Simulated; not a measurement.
# ZrSn2Pd2, r2SCAN: a self-consistent calculation at fixed positions

Program: an electronic-structure code (development build), plane waves with its own PAW datasets. The cell is a known structure type with other elements put in, at an estimated volume. It was generated, and needn't be a real material.

## Input

Lengths are in Å, energies in eV and positions fractional. Keys for the starting density, mixing and convergence are left out.

```yaml
crystal:
  lattice:
    - [0.0, 4.458204, 0.0]
    - [4.458204, 0.0, 0.0]
    - [2.229102, 2.229102, -5.203719]
  atoms:
    - { symbol: Zr, position: [0.0, 0.0, 0.0] }
    - { symbol: Sn, position: [0.375, 0.375, 0.25] }
    - { symbol: Sn, position: [0.625, 0.625, 0.75] }
    - { symbol: Pd, position: [0.75, 0.25, 0.5] }
    - { symbol: Pd, position: [0.25, 0.75, 0.5] }
kpoints:
  mp_grid: { grid: [5, 5, 4], shift: [0.5, 0.5, 0.0] }
magnetization:
  spin_polarized: false
scf:
  occupations: { method: fermi_dirac, width: 0.0104 }
  lower_state_search: "off"
hamiltonian:
  pseudopotentials: { kind: paw }
  xc: r2scan
basis:
  ecutwfc: 500
```

## Result

- Free energy: -30245.4474 eV per cell, -6049.0895 eV per atom (its zero depends on the PAW datasets)
- Energy extrapolated to zero smearing: -30245.4469 eV per cell
- Valence electrons: 76
- k-points at the start of the run: 33
- Spin: not polarised

Electrons near each atom are the smooth valence density's integral over a sphere (radii in Å: Zr 1.40, Sn 1.40, Pd 1.40). The spheres may overlap, only waves up to 11 Å⁻¹ are summed, and the values aren't ionic charges.

| Atom | Electrons |
|---|---|
| Zr 1 | 9.64 |
| Sn 2 | 12.57 |
| Sn 3 | 12.57 |
| Pd 4 | 17.51 |
| Pd 5 | 17.51 |

Long-wave Fourier components of the smooth valence density, as its integral over the cell times exp(-iG·r), in electrons:

| h k l | d, Å | Re | Im |
|---|---|---|---|
| 0 0 1 | 5.204 | -21.9 | 0.00 |
| 0 1 0 | 4.098 | -6.61 | 0.00 |
| 0 1 1 | 4.098 | -6.61 | 0.00 |
| 1 0 0 | 4.098 | -6.61 | 0.00 |
| 1 0 1 | 4.098 | -6.61 | 0.00 |
| 1 1 1 | 3.152 | -1.23 | 0.00 |
| 1 -1 0 | 3.152 | -1.23 | 0.00 |
| 0 1 2 | 2.738 | 15.7 | 0.00 |
| 0 1 -1 | 2.738 | 15.7 | 0.00 |
| 1 0 2 | 2.738 | 15.7 | 0.00 |
| 1 0 -1 | 2.738 | 15.7 | 0.00 |
| 1 1 0 | 2.696 | 26.3 | 0.00 |
| 1 1 2 | 2.696 | 26.3 | 0.00 |
| 1 -1 1 | 2.696 | 26.3 | 0.00 |

This state isn't known to be the ground state.
